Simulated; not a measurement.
# Ca4Si6Tl2, r2SCAN: a self-consistent calculation at fixed positions

Program: an electronic-structure code (development build), plane waves with its own PAW datasets. The cell is a known structure type with other elements put in, at an estimated volume. It was generated, and needn't be a real material.

## Input

Lengths are in Å, energies in eV and positions fractional. Keys for the starting density, mixing and convergence are left out.

```yaml
crystal:
  lattice:
    - [-4.328293, 7.491097, 0.0]
    - [4.328293, 0.0, 4.500592]
    - [4.328293, 7.491097, 0.0]
  atoms:
    - { symbol: Ca, position: [0.24885, 0.4977, 0.75115] }
    - { symbol: Ca, position: [0.75115, 0.5023, 0.24885] }
    - { symbol: Ca, position: [0.25, 0.5, 0.25] }
    - { symbol: Ca, position: [0.75, 0.5, 0.75] }
    - { symbol: Si, position: [0.83667, 0.0, 0.32473] }
    - { symbol: Si, position: [0.16333, 0.0, 0.67527] }
    - { symbol: Si, position: [0.67527, 0.0, 0.16333] }
    - { symbol: Si, position: [0.32473, 0.0, 0.83667] }
    - { symbol: Si, position: [0.1618, 0.0, 0.1618] }
    - { symbol: Si, position: [0.8382, 0.0, 0.8382] }
    - { symbol: Tl, position: [0.66668, 0.0, 0.66668] }
    - { symbol: Tl, position: [0.33332, 0.0, 0.33332] }
kpoints:
  mp_grid: { grid: [3, 4, 3], shift: [0.5, 0.5, 0.5] }
magnetization:
  spin_polarized: false
scf:
  occupations: { method: cold, width: 0.0205 }
  lower_state_search: "off"
hamiltonian:
  pseudopotentials: { kind: paw }
  xc: r2scan
basis:
  ecutwfc: 500
```

## Result

- Free energy: -34040.6070 eV per cell, -2836.7173 eV per atom (its zero depends on the PAW datasets)
- Energy extrapolated to zero smearing: -34040.6065 eV per cell
- Valence electrons: 90
- k-points at the start of the run: 12
- Spin: not polarised

Electrons near each atom are the smooth valence density's integral over a sphere (radii in Å: Ca 1.40, Si 1.40, Tl 1.40). The spheres may overlap, only waves up to 11 Å⁻¹ are summed, and the values aren't ionic charges.

| Atom | Electrons |
|---|---|
| Ca 1 | 8.36 |
| Ca 2 | 8.36 |
| Ca 3 | 8.36 |
| Ca 4 | 8.36 |
| Si 5 | 3.32 |
| Si 6 | 3.32 |
| Si 7 | 3.32 |
| Si 8 | 3.32 |
| Si 9 | 3.30 |
| Si 10 | 3.30 |
| Tl 11 | 11.57 |
| Tl 12 | 11.57 |

Long-wave Fourier components of the smooth valence density, as its integral over the cell times exp(-iG·r), in electrons:

| h k l | d, Å | Re | Im |
|---|---|---|---|
| 1 0 1 | 7.491 | -7.55 | 0.00 |
| 0 0 1 | 5.760 | -7.20 | 0.00 |
| 0 1 1 | 5.760 | -7.20 | 0.00 |
| 1 0 0 | 5.760 | -7.20 | 0.00 |
| 1 -1 0 | 5.760 | -7.20 | 0.00 |
| 0 1 0 | 4.501 | 3.49 | 0.00 |
| 1 -1 -1 | 4.328 | 14.4 | 0.00 |
| 1 0 2 | 3.899 | 13.9 | 0.00 |
| 1 1 2 | 3.899 | 13.9 | 0.00 |
| 2 0 1 | 3.899 | 13.9 | 0.00 |
| 2 -1 1 | 3.899 | 13.9 | 0.00 |
| 1 1 1 | 3.858 | -6.42 | 0.00 |
| 1 -1 1 | 3.858 | -6.42 | 0.00 |
| 0 1 2 | 3.748 | 12.2 | 0.00 |

This state isn't known to be the ground state.
